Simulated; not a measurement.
# Ni2Nd4O8, LDA: a self-consistent calculation at fixed positions

Program: an electronic-structure code (development build), plane waves with its own PAW datasets. The cell matches entry 1006026 of the Crystallography Open Database, at 1.014 times its volume per atom.

## Input

Lengths are in Å, energies in eV and positions fractional. Keys for the starting density, mixing and convergence are left out.

```yaml
crystal:
  lattice:
    - [-2.69948397, 0.0, 6.07776264]
    - [0.0, -5.61807205, 0.0]
    - [2.69948397, 0.0, 6.07776264]
  atoms:
    - { symbol: Ni, position: [0.0, 0.0, 0.0] }
    - { symbol: Ni, position: [0.5, 0.5, 0.5] }
    - { symbol: Nd, position: [0.363, 0.0173, 0.363] }
    - { symbol: Nd, position: [0.863, 0.4827, 0.863] }
    - { symbol: Nd, position: [0.637, 0.9827, 0.637] }
    - { symbol: Nd, position: [0.137, 0.5173, 0.137] }
    - { symbol: O, position: [0.7323, 0.75, 0.2323] }
    - { symbol: O, position: [0.7677, 0.25, 0.2677] }
    - { symbol: O, position: [0.2677, 0.25, 0.7677] }
    - { symbol: O, position: [0.2323, 0.75, 0.7323] }
    - { symbol: O, position: [0.1806, 0.9348, 0.1806] }
    - { symbol: O, position: [0.6806, 0.5652, 0.6806] }
    - { symbol: O, position: [0.8194, 0.0652, 0.8194] }
    - { symbol: O, position: [0.3194, 0.4348, 0.3194] }
kpoints:
  mp_grid: { grid: [4, 3, 4], shift: [0.5, 0.0, 0.5] }
magnetization:
  spin_polarized: false
scf:
  occupations: { method: gaussian, width: 0.0117 }
  lower_state_search: "off"
hamiltonian:
  pseudopotentials: { kind: paw }
  xc: lda
basis:
  ecutwfc: 420
```

## Result

- Free energy: -44573.4134 eV per cell, -3183.8152 eV per atom (its zero depends on the PAW datasets)
- Energy extrapolated to zero smearing: -44573.4094 eV per cell
- Valence electrons: 140
- k-points at the start of the run: 12
- Spin: not polarised

Electrons near each atom are the smooth valence density's integral over a sphere (radii in Å: Ni 1.38, Nd 1.40, O 0.95). The spheres may overlap, only waves up to 11 Å⁻¹ are summed, and the values aren't ionic charges.

| Atom | Electrons |
|---|---|
| Ni 1 | 18.18 |
| Ni 2 | 18.18 |
| Nd 3 | 11.56 |
| Nd 4 | 11.56 |
| Nd 5 | 11.56 |
| Nd 6 | 11.56 |
| O 7 | 5.65 |
| O 8 | 5.65 |
| O 9 | 5.65 |
| O 10 | 5.65 |
| O 11 | 5.58 |
| O 12 | 5.58 |
| O 13 | 5.58 |
| O 14 | 5.58 |

Long-wave Fourier components of the smooth valence density, as its integral over the cell times exp(-iG·r), in electrons:

| h k l | d, Å | Re | Im |
|---|---|---|---|
| 1 0 1 | 6.078 | 33.9 | 0.00 |
| 1 1 1 | 4.125 | 5.68 | 0.00 |
| 1 -1 1 | 4.125 | -5.68 | 0.00 |
| 0 1 1 | 3.707 | 15.9 | 0.00 |
| 0 1 -1 | 3.707 | 15.9 | 0.00 |
| 1 1 0 | 3.707 | 15.9 | 0.00 |
| 1 -1 0 | 3.707 | 15.9 | 0.00 |
| 2 0 2 | 3.039 | 15.0 | 0.00 |
| 0 2 0 | 2.809 | 44.4 | 0.00 |
| 1 1 2 | 2.807 | 31.2 | 0.00 |
| 1 -1 2 | 2.807 | 31.2 | 0.00 |
| 2 1 1 | 2.807 | 31.2 | 0.00 |
| 2 -1 1 | 2.807 | 31.2 | 0.00 |
| 1 0 -1 | 2.700 | 48.6 | 0.00 |

This state isn't known to be the ground state.
